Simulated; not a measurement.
# S5Ru2Li5, PBE +U: a self-consistent calculation at fixed positions

Program: an electronic-structure code (development build), plane waves with its own PAW datasets. The cell is a known structure type with other elements put in, at an estimated volume. It was generated, and needn't be a real material.

## Input

Lengths are in Å, energies in eV and positions fractional. Keys for the starting density, mixing and convergence are left out.

```yaml
crystal:
  lattice:
    - [0.0, 0.0, 5.81008132]
    - [4.27211926, -4.27211926, 2.90504066]
    - [4.27211926, 4.27211926, -2.90504066]
  atoms:
    - { symbol: S, position: [0.0, 0.3101, 0.3101], spin: 0.0 }
    - { symbol: S, position: [0.3101, 0.6899, 0.3101], spin: 0.0 }
    - { symbol: S, position: [0.0, 0.6899, 0.6899], spin: 0.0 }
    - { symbol: S, position: [0.6899, 0.3101, 0.6899], spin: 0.0 }
    - { symbol: Ru, position: [0.733, 0.5, 0.5], spin: 2.0 }
    - { symbol: Ru, position: [0.233, 0.5, 0.5], spin: 2.0 }
    - { symbol: S, position: [0.506, 0.0, 0.0], spin: 0.0 }
    - { symbol: Li, position: [0.971, 0.0, 0.0], spin: 0.0 }
    - { symbol: Li, position: [0.5203, 0.0, 0.4166], spin: 0.0 }
    - { symbol: Li, position: [0.5203, 0.5834, 0.0], spin: 0.0 }
    - { symbol: Li, position: [0.1037, 0.0, 0.5834], spin: 0.0 }
    - { symbol: Li, position: [0.1037, 0.4166, 0.0], spin: 0.0 }
kpoints:
  mp_grid: { grid: [4, 3, 3], shift: [0.5, 0.5, 0.5] }
magnetization:
  spin_polarized: true
scf:
  occupations: { method: fermi_dirac }
  lower_state_search: "off"
hamiltonian:
  pseudopotentials: { kind: paw }
  xc: pbe
  hubbard:
    projectors: all-electron-ortho-atomic
    sites: [{ species: Ru, l: d, u_eff: 3.6 }]
basis:
  ecutwfc: 420
```

## Result

- Free energy: -17292.1287 eV per cell, -1441.0107 eV per atom (its zero depends on the PAW datasets)
- Energy extrapolated to zero smearing: -17292.0568 eV per cell
- Valence electrons: 77
- k-points at the start of the run: 12
- Spin: collinear
- Total spin moment of the cell: about 0.7 μB

Electrons near each atom are the smooth valence density's integral over a sphere (radii in Å: S 1.32, Ru 1.40, Li 1.40). The spheres may overlap, only waves up to 11 Å⁻¹ are summed, and the values aren't ionic charges. The spin moments are the program's own, from other spheres that don't overlap.

| Atom | Electrons | Spin moment, μB |
|---|---|---|
| S 1 | 5.72 | 0.01 |
| S 2 | 5.72 | 0.01 |
| S 3 | 5.72 | 0.01 |
| S 4 | 5.72 | 0.01 |
| Ru 5 | 15.93 | 0.25 |
| Ru 6 | 15.93 | 0.25 |
| S 7 | 5.16 | 0.01 |
| Li 8 | 2.56 | 0.00 |
| Li 9 | 2.55 | 0.00 |
| Li 10 | 2.55 | 0.00 |
| Li 11 | 2.55 | 0.00 |
| Li 12 | 2.55 | 0.00 |

Long-wave Fourier components of the smooth valence density, as its integral over the cell times exp(-iG·r), in electrons:

| h k l | d, Å | Re | Im |
|---|---|---|---|
| 0 0 1 | 6.042 | -26.8 | 0.00 |
| 0 1 0 | 6.042 | -26.8 | 0.00 |
| 1 0 0 | 4.804 | 2.28 | -1.60 |
| 1 0 -1 | 4.804 | 2.28 | -1.60 |
| 1 1 0 | 4.804 | 2.28 | -1.60 |
| 1 1 -1 | 4.804 | 2.28 | -1.60 |
| 0 1 1 | 4.272 | 25.6 | 0.00 |
| 0 1 -1 | 4.272 | 25.6 | 0.00 |
| 1 0 1 | 3.192 | -6.84 | 2.01 |
| 1 0 -2 | 3.192 | -6.84 | 2.01 |
| 1 1 1 | 3.192 | -6.84 | 2.01 |
| 1 1 -2 | 3.192 | -6.84 | 2.01 |
| 1 2 0 | 3.192 | -6.84 | 2.01 |
| 1 2 -1 | 3.192 | -6.84 | 2.01 |

This state isn't known to be the ground state.
